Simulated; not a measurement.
# Cu2Sc2O4, PBE +U: a self-consistent calculation at fixed positions

Program: an electronic-structure code (development build), plane waves with its own PAW datasets. The cell matches entry 4000164 of the Crystallography Open Database, at 1.038 times its volume per atom.

## Input

Lengths are in Å, energies in eV and positions fractional. Keys for the starting density, mixing and convergence are left out.

```yaml
crystal:
  lattice:
    - [3.26803863, 0.0, 0.0]
    - [-1.63401931, 2.83020752, 0.0]
    - [0.0, 0.0, 11.55635162]
  atoms:
    - { symbol: Cu, position: [0.3333, 0.6667, 0.25], spin: 1, spin_axis: [0.0, 0.0, 1.0] }
    - { symbol: Cu, position: [0.6666, 0.3333, 0.75], spin: 1, spin_axis: [0.0, 0.0, 1.0] }
    - { symbol: Sc, position: [0.0, 0.0, 0.0] }
    - { symbol: Sc, position: [0.0, 0.0, 0.5] }
    - { symbol: O, position: [0.3333, 0.6667, 0.08969] }
    - { symbol: O, position: [0.6666, 0.3333, 0.58969] }
    - { symbol: O, position: [0.3333, 0.6667, 0.41031] }
    - { symbol: O, position: [0.6667, 0.3334, 0.91031] }
kpoints:
  mp_grid: { grid: [6, 6, 2], shift: [0.0, 0.0, 0.5] }
magnetization:
  noncollinear: true
  spin_orbit: false
scf:
  occupations: { method: fermi_dirac }
hamiltonian:
  pseudopotentials: { kind: paw }
  xc: pbe
  hubbard:
    projectors: atomic
    sites: [{ species: Cu, l: d, u: 2.86, j: 0.44 }]
basis:
  ecutwfc: 420
```

## Result

- Free energy: -19800.2250 eV per cell, -2475.0281 eV per atom (its zero depends on the PAW datasets)
- Energy extrapolated to zero smearing: -19800.2250 eV per cell
- Valence electrons: 84
- k-points at the start of the run: 72
- Spin: spinor wavefunctions, with every site's spin moment under 0.01 μB

Electrons near each atom are the smooth valence density's integral over a sphere (radii in Å: Cu 1.40, Sc 1.40, O 0.95). The spheres may overlap, only waves up to 11 Å⁻¹ are summed, and the values aren't ionic charges.

| Atom | Electrons |
|---|---|
| Cu 1 | 18.90 |
| Cu 2 | 18.90 |
| Sc 3 | 9.83 |
| Sc 4 | 9.83 |
| O 5 | 5.74 |
| O 6 | 5.74 |
| O 7 | 5.74 |
| O 8 | 5.74 |

Eigenvalues of the Hubbard occupation matrices (spin and orbital together):

- Cu 1 3d: 0.91 0.91 1.00 1.00 1.00 1.00 1.00 1.00 1.00 1.00
- Cu 2 3d: 0.91 0.91 1.00 1.00 1.00 1.00 1.00 1.00 1.00 1.00

Long-wave Fourier components of the smooth valence density, as its integral over the cell times exp(-iG·r), in electrons:

| h k l | d, Å | Re | Im |
|---|---|---|---|
| 0 0 2 | 5.778 | -7.17 | 0.00 |
| 0 0 4 | 2.889 | 29.9 | 0.00 |
| 0 1 0 | 2.830 | -10.9 | 0.00 |
| 1 0 0 | 2.830 | -10.9 | -0.01 |
| 1 -1 0 | 2.830 | -10.9 | -0.01 |
| 0 1 1 | 2.749 | 32.0 | 0.00 |
| 0 1 -1 | 2.749 | -32.0 | 0.00 |
| 1 0 1 | 2.749 | -32.0 | -0.01 |
| 1 0 -1 | 2.749 | 32.0 | 0.01 |
| 1 -1 1 | 2.749 | 32.0 | 0.01 |
| 1 -1 -1 | 2.749 | -32.0 | -0.01 |
| 0 1 2 | 2.542 | 20.8 | 0.00 |
| 0 1 -2 | 2.542 | 20.8 | 0.00 |
| 1 0 2 | 2.542 | 20.8 | 0.01 |

This state isn't known to be the ground state.
